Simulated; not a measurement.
# Mn2P2, PBE: a self-consistent calculation at fixed positions

Program: an electronic-structure code (development build), plane waves with its own PAW datasets. The cell is a known structure type with other elements put in, at an estimated volume. It was generated, and needn't be a real material.

## Input

Lengths are in Å, energies in eV and positions fractional. Keys for the starting density, mixing and convergence are left out.

```yaml
crystal:
  lattice:
    - [5.13443665, 2.56721833, 2.56721833]
    - [2.56721833, 5.13443665, 2.56721833]
    - [2.56721833, 2.56721833, 5.13443665]
  atoms:
    - { symbol: Mn, position: [0.0, 0.0, 0.0], spin: 4.0 }
    - { symbol: Mn, position: [0.5, 0.5, 0.5], spin: 4.0 }
    - { symbol: P, position: [0.25, 0.25, 0.25] }
    - { symbol: P, position: [0.75, 0.75, 0.75] }
kpoints:
  mp_grid: { grid: [6, 6, 6], shift: [0.0, 0.0, 0.0] }
magnetization:
  spin_polarized: true
scf:
  occupations: { method: gaussian, width: 0.0288 }
hamiltonian:
  pseudopotentials: { kind: paw }
  xc: pbe
basis:
  ecutwfc: 420
```

## Result

- Free energy: -9309.5904 eV per cell, -2327.3976 eV per atom (its zero depends on the PAW datasets)
- Energy extrapolated to zero smearing: -9309.5899 eV per cell
- Valence electrons: 40
- k-points at the start of the run: 32
- Spin: collinear
- Total spin moment of the cell: about 7.4 μB

Electrons near each atom are the smooth valence density's integral over a sphere (radii in Å: Mn 1.40, P 1.39). The spheres may overlap, only waves up to 11 Å⁻¹ are summed, and the values aren't ionic charges. The spin moments are the program's own, from other spheres that don't overlap.

| Atom | Electrons | Spin moment, μB |
|---|---|---|
| Mn 1 | 14.17 | 3.62 |
| Mn 2 | 14.17 | 3.62 |
| P 3 | 4.52 | -0.11 |
| P 4 | 4.52 | -0.11 |

Long-wave Fourier components of the smooth valence density, as the integral over the cell of the density times exp(-iG·r), in electrons:

| h k l | d, Å | Re | Im |
|---|---|---|---|
| 2 2 2 | 2.964 | 17.1 | 0.00 |
| 0 1 1 | 2.964 | 17.0 | 0.00 |
| 1 0 1 | 2.964 | 17.0 | 0.00 |
| 1 1 0 | 2.964 | 17.0 | 0.00 |
| 1 1 2 | 2.567 | 20.8 | 0.00 |
| 1 2 1 | 2.567 | 20.8 | 0.00 |
| 2 1 1 | 2.567 | 20.8 | 0.00 |
| 2 3 3 | 1.815 | 13.7 | 0.00 |
| 3 3 2 | 1.815 | 13.7 | 0.00 |
| 3 2 3 | 1.815 | 13.7 | 0.00 |
| 1 0 -1 | 1.815 | 13.7 | 0.00 |
| 1 -1 0 | 1.815 | 13.7 | 0.00 |
| 0 1 -1 | 1.815 | 13.7 | 0.00 |
| 3 4 3 | 1.548 | 11.4 | 0.00 |

This state isn't known to be the ground state.
